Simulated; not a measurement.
# O2Sr5CuSSe, LDA: a self-consistent calculation at fixed positions

Program: an electronic-structure code (development build), plane waves with its own PAW datasets. The cell is a crystal's, with a point defect. It was generated, and needn't be a real material.

## Input

Lengths are in Å, energies in eV and positions fractional. Keys for the starting density, mixing and convergence are left out.

```yaml
crystal:
  lattice:
    - [5.548863, -0.012439, -0.071895]
    - [-0.012439, 5.170645, -0.088396]
    - [-0.129441, -0.15915, 9.520278]
  atoms:
    - { symbol: O, position: [0.953485, 0.002615, 0.239992] }
    - { symbol: O, position: [0.973181, 0.022554, 0.780832] }
    - { symbol: Sr, position: [0.451089, 0.03057, 0.242307] }
    - { symbol: Sr, position: [0.007106, 0.493009, 0.256559] }
    - { symbol: Sr, position: [0.48087, 0.027769, 0.731844] }
    - { symbol: Sr, position: [0.002452, 0.532928, 0.738825] }
    - { symbol: Cu, position: [0.98691, 0.011844, 0.002026] }
    - { symbol: Sr, position: [0.960444, 0.981554, 0.511409] }
    - { symbol: S, position: [0.511559, 0.512294, 0.496844] }
    - { symbol: Se, position: [0.543403, 0.424533, 0.998259] }
kpoints:
  mp_grid: { grid: [3, 4, 2], shift: [0.5, 0.5, 0.0] }
magnetization:
  spin_polarized: false
scf:
  occupations: { method: fermi_dirac }
  lower_state_search: "off"
hamiltonian:
  pseudopotentials: { kind: paw }
  xc: lda
basis:
  ecutwfc: 420
```

## Result

- Free energy: -31147.5442 eV per cell, -3114.7544 eV per atom (its zero depends on the PAW datasets)
- Energy extrapolated to zero smearing: -31147.4491 eV per cell
- Valence electrons: 103
- k-points at the start of the run: 12
- Spin: not polarised

Electrons near each atom are the smooth valence density's integral over a sphere (radii in Å: O 0.95, Sr 1.40, Cu 1.40, S 1.32, Se 1.40). The spheres may overlap, only waves up to 11 Å⁻¹ are summed, and the values aren't ionic charges.

| Atom | Electrons |
|---|---|
| O 1 | 5.51 |
| O 2 | 5.53 |
| Sr 3 | 7.99 |
| Sr 4 | 8.03 |
| Sr 5 | 8.01 |
| Sr 6 | 8.04 |
| Cu 7 | 18.19 |
| Sr 8 | 8.13 |
| S 9 | 5.07 |
| Se 10 | 14.86 |

Long-wave Fourier components of the smooth valence density, as its integral over the cell times exp(-iG·r), in electrons:

| h k l | d, Å | Re | Im |
|---|---|---|---|
| 0 0 1 | 9.514 | 19.1 | 0.31 |
| 1 0 0 | 5.547 | 17.6 | 6.42 |
| 0 1 0 | 5.168 | 18.2 | -8.85 |
| 1 0 -1 | 4.849 | 3.35 | 3.31 |
| 0 0 2 | 4.757 | 4.39 | -2.21 |
| 1 0 1 | 4.737 | 1.55 | 3.35 |
| 0 1 -1 | 4.607 | 5.19 | -8.89 |
| 0 1 1 | 4.478 | 2.97 | -8.41 |
| 1 -1 0 | 3.792 | 21.8 | -7.24 |
| 1 1 0 | 3.772 | 24.0 | 6.60 |
| 1 0 -2 | 3.660 | -3.72 | 5.45 |
| 1 0 2 | 3.564 | -4.19 | 7.58 |
| 0 1 -2 | 3.561 | -2.89 | -2.14 |
| 1 1 -1 | 3.559 | 22.3 | 0.60 |

This state isn't known to be the ground state.
